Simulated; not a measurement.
# NTaTb3, r2SCAN: a self-consistent calculation at fixed positions

Program: an electronic-structure code (development build), plane waves with its own PAW datasets. The cell is a known structure type with other elements put in, then strained and with its atoms displaced. It was generated, and needn't be a real material.

## Input

Lengths are in Å, energies in eV and positions fractional. Keys for the starting density, mixing and convergence are left out.

```yaml
crystal:
  lattice:
    - [4.768792, -0.046462, -0.037706]
    - [-0.046462, 4.789257, 0.022472]
    - [-0.037706, 0.022472, 4.766924]
  atoms:
    - { symbol: "N", position: [0.536082, 0.533043, 0.512944] }
    - { symbol: Ta, position: [0.025283, 0.018268, 0.008548] }
    - { symbol: Tb, position: [0.971993, 0.476482, 0.508632] }
    - { symbol: Tb, position: [0.524155, 0.987869, 0.515448] }
    - { symbol: Tb, position: [0.489257, 0.483313, 0.018817] }
kpoints:
  mp_grid: { grid: [4, 4, 4], shift: [0.5, 0.5, 0.5] }
magnetization:
  spin_polarized: false
scf:
  occupations: { method: fermi_dirac, width: 0.0752 }
hamiltonian:
  pseudopotentials: { kind: paw }
  xc: r2scan
basis:
  ecutwfc: 500
```

## Result

- Free energy: -40183.8449 eV per cell, -8036.7690 eV per atom (its zero depends on the PAW datasets)
- Energy extrapolated to zero smearing: -40183.7624 eV per cell
- Valence electrons: 75
- k-points at the start of the run: 32
- Spin: not polarised

Electrons near each atom are the smooth valence density's integral over a sphere (radii in Å: N 1.02, Ta 1.40, Tb 1.40). The spheres may overlap, only waves up to 11 Å⁻¹ are summed, and the values aren't ionic charges.

| Atom | Electrons |
|---|---|
| N 1 | 5.00 |
| Ta 2 | 10.96 |
| Tb 3 | 17.06 |
| Tb 4 | 16.99 |
| Tb 5 | 16.94 |

Long-wave Fourier components of the smooth valence density, as its integral over the cell times exp(-iG·r), in electrons:

| h k l | d, Å | Re | Im |
|---|---|---|---|
| 0 1 0 | 4.788 | -9.61 | -2.94 |
| 1 0 0 | 4.768 | -9.86 | 3.39 |
| 0 0 1 | 4.766 | -9.87 | 0.34 |
| 1 -1 0 | 3.412 | -1.05 | 1.65 |
| 1 0 -1 | 3.397 | -0.93 | -7.29 |
| 0 1 1 | 3.394 | -1.69 | -0.79 |
| 0 1 -1 | 3.363 | -1.20 | -3.40 |
| 1 1 0 | 3.346 | -1.59 | -4.55 |
| 1 0 1 | 3.345 | -2.06 | -6.67 |
| 1 -1 -1 | 2.798 | 35.2 | 0.24 |
| 1 -1 1 | 2.751 | 34.1 | -5.64 |
| 1 1 -1 | 2.745 | 33.6 | 7.15 |
| 1 1 1 | 2.733 | 34.2 | 1.38 |
| 0 2 0 | 2.394 | 34.9 | 3.86 |

This state isn't known to be the ground state.
